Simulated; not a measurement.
# Cu6S6, r2SCAN: a self-consistent calculation at fixed positions

Program: an electronic-structure code (development build), plane waves with its own PAW datasets. The cell matches entry 9009584 of the Crystallography Open Database, at 1.003 times its volume per atom.

## Input

Lengths are in Å, energies in eV and positions fractional. Keys for the starting density, mixing and convergence are left out.

```yaml
crystal:
  lattice:
    - [3.79927685, 0.0, 0.0]
    - [-1.89963843, 3.29026784, 0.0]
    - [0.0, 0.0, 16.37412258]
  atoms:
    - { symbol: Cu, position: [0.33333, 0.66667, 0.75] }
    - { symbol: Cu, position: [0.66666, 0.33333, 0.25] }
    - { symbol: Cu, position: [0.33333, 0.66667, 0.1073] }
    - { symbol: Cu, position: [0.66666, 0.33333, 0.6073] }
    - { symbol: Cu, position: [0.33333, 0.66667, 0.3927] }
    - { symbol: Cu, position: [0.66667, 0.33334, 0.8927] }
    - { symbol: S, position: [0.33333, 0.66667, 0.25] }
    - { symbol: S, position: [0.66666, 0.33333, 0.75] }
    - { symbol: S, position: [0.0, 0.0, 0.0622] }
    - { symbol: S, position: [0.0, 0.0, 0.5622] }
    - { symbol: S, position: [0.0, 0.0, 0.4378] }
    - { symbol: S, position: [0.0, 0.0, 0.9378] }
kpoints:
  mp_grid: { grid: [6, 6, 2], shift: [0.0, 0.0, 0.5] }
magnetization:
  spin_polarized: false
scf:
  occupations: { method: fermi_dirac }
  lower_state_search: "off"
hamiltonian:
  pseudopotentials: { kind: paw }
  xc: r2scan
basis:
  ecutwfc: 500
```

## Result

- Free energy: -45225.7019 eV per cell, -3768.8085 eV per atom (its zero depends on the PAW datasets)
- Energy extrapolated to zero smearing: -45225.6277 eV per cell
- Valence electrons: 150
- k-points at the start of the run: 7
- Spin: not polarised

Electrons near each atom are the smooth valence density's integral over a sphere (radii in Å: Cu 1.40, S 1.32). The spheres may overlap, only waves up to 11 Å⁻¹ are summed, and the values aren't ionic charges.

| Atom | Electrons |
|---|---|
| Cu 1 | 18.91 |
| Cu 2 | 18.91 |
| Cu 3 | 18.75 |
| Cu 4 | 18.75 |
| Cu 5 | 18.75 |
| Cu 6 | 18.75 |
| S 7 | 5.65 |
| S 8 | 5.65 |
| S 9 | 5.57 |
| S 10 | 5.57 |
| S 11 | 5.57 |
| S 12 | 5.57 |

Long-wave Fourier components of the smooth valence density, as its integral over the cell times exp(-iG·r), in electrons:

| h k l | d, Å | Re | Im |
|---|---|---|---|
| 0 0 2 | 8.187 | -15.9 | 0.00 |
| 0 0 4 | 4.093 | -18.4 | 0.00 |
| 0 1 0 | 3.290 | -36.7 | 0.00 |
| 1 0 0 | 3.290 | -36.7 | 0.00 |
| 1 -1 0 | 3.290 | -36.7 | 0.00 |
| 0 1 1 | 3.226 | 11.5 | 0.00 |
| 0 1 -1 | 3.226 | -11.5 | 0.00 |
| 1 0 1 | 3.226 | -11.5 | 0.00 |
| 1 0 -1 | 3.226 | 11.5 | 0.00 |
| 1 -1 1 | 3.226 | 11.5 | 0.00 |
| 1 -1 -1 | 3.226 | -11.5 | 0.00 |
| 0 1 2 | 3.053 | 18.3 | 0.00 |
| 0 1 -2 | 3.053 | 18.3 | 0.00 |
| 1 0 2 | 3.053 | 18.3 | 0.00 |

This state isn't known to be the ground state.
